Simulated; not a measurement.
# Se2Ge2Li2, a composed functional: a self-consistent calculation at fixed positions

Program: an electronic-structure code (development build), plane waves with its own PAW datasets. The cell is a known structure type with other elements put in, at an estimated volume. It was generated, and needn't be a real material.

## Input

Lengths are in Å, energies in eV and positions fractional. Keys for the starting density, mixing and convergence are left out.

```yaml
crystal:
  lattice:
    - [3.580895, 0.0, 0.0]
    - [0.0, 3.580895, 0.0]
    - [0.0, 0.0, 7.957543]
  atoms:
    - { symbol: Se, position: [0.0, 0.5, 0.618] }
    - { symbol: Se, position: [0.5, 0.0, 0.382] }
    - { symbol: Ge, position: [0.0, 0.0, 0.0] }
    - { symbol: Ge, position: [0.5, 0.5, 0.0] }
    - { symbol: Li, position: [0.0, 0.5, 0.267] }
    - { symbol: Li, position: [0.5, 0.0, 0.733] }
kpoints:
  mp_grid: { grid: [5, 5, 3], shift: [0.0, 0.0, 0.5] }
magnetization:
  spin_polarized: false
scf:
  occupations: { method: fermi_dirac }
  lower_state_search: "off"
hamiltonian:
  pseudopotentials: { kind: paw }
  xc: { exchange: { rpw86: 0.16, slater: 0.84 }, correlation: pbe }
total_charge: 1
basis:
  ecutwfc: 420
```

## Result

- Free energy: -19557.9675 eV per cell, -3259.6612 eV per atom (its zero depends on the PAW datasets)
- Energy extrapolated to zero smearing: -19557.9206 eV per cell
- Valence electrons: 65
- k-points at the start of the run: 12
- Spin: not polarised

Electrons near each atom are the smooth valence density's integral over a sphere (radii in Å: Se 1.40, Ge 1.40, Li 1.40). The spheres may overlap, only waves up to 11 Å⁻¹ are summed, and the values aren't ionic charges.

| Atom | Electrons |
|---|---|
| Se 1 | 14.58 |
| Se 2 | 14.58 |
| Ge 3 | 12.88 |
| Ge 4 | 12.88 |
| Li 5 | 2.78 |
| Li 6 | 2.78 |

Long-wave Fourier components of the smooth valence density, as its integral over the cell times exp(-iG·r), in electrons:

| h k l | d, Å | Re | Im |
|---|---|---|---|
| 0 0 1 | 7.957 | 3.43 | 0.00 |
| 0 0 2 | 3.979 | 20.0 | 0.00 |
| 0 1 1 | 3.265 | 0.00 | -11.5 |
| 0 1 -1 | 3.265 | 0.00 | 11.5 |
| 1 0 1 | 3.265 | 0.00 | 11.5 |
| 1 0 -1 | 3.265 | 0.00 | -11.5 |
| 0 1 2 | 2.662 | 0.00 | 19.0 |
| 0 1 -2 | 2.662 | 0.00 | -19.0 |
| 1 0 2 | 2.662 | 0.00 | -19.0 |
| 1 0 -2 | 2.662 | 0.00 | 19.0 |
| 0 0 3 | 2.652 | 31.2 | 0.00 |
| 1 1 0 | 2.532 | -5.17 | 0.00 |
| 1 -1 0 | 2.532 | -5.17 | 0.00 |
| 1 1 1 | 2.413 | 30.5 | 0.00 |

This state isn't known to be the ground state.
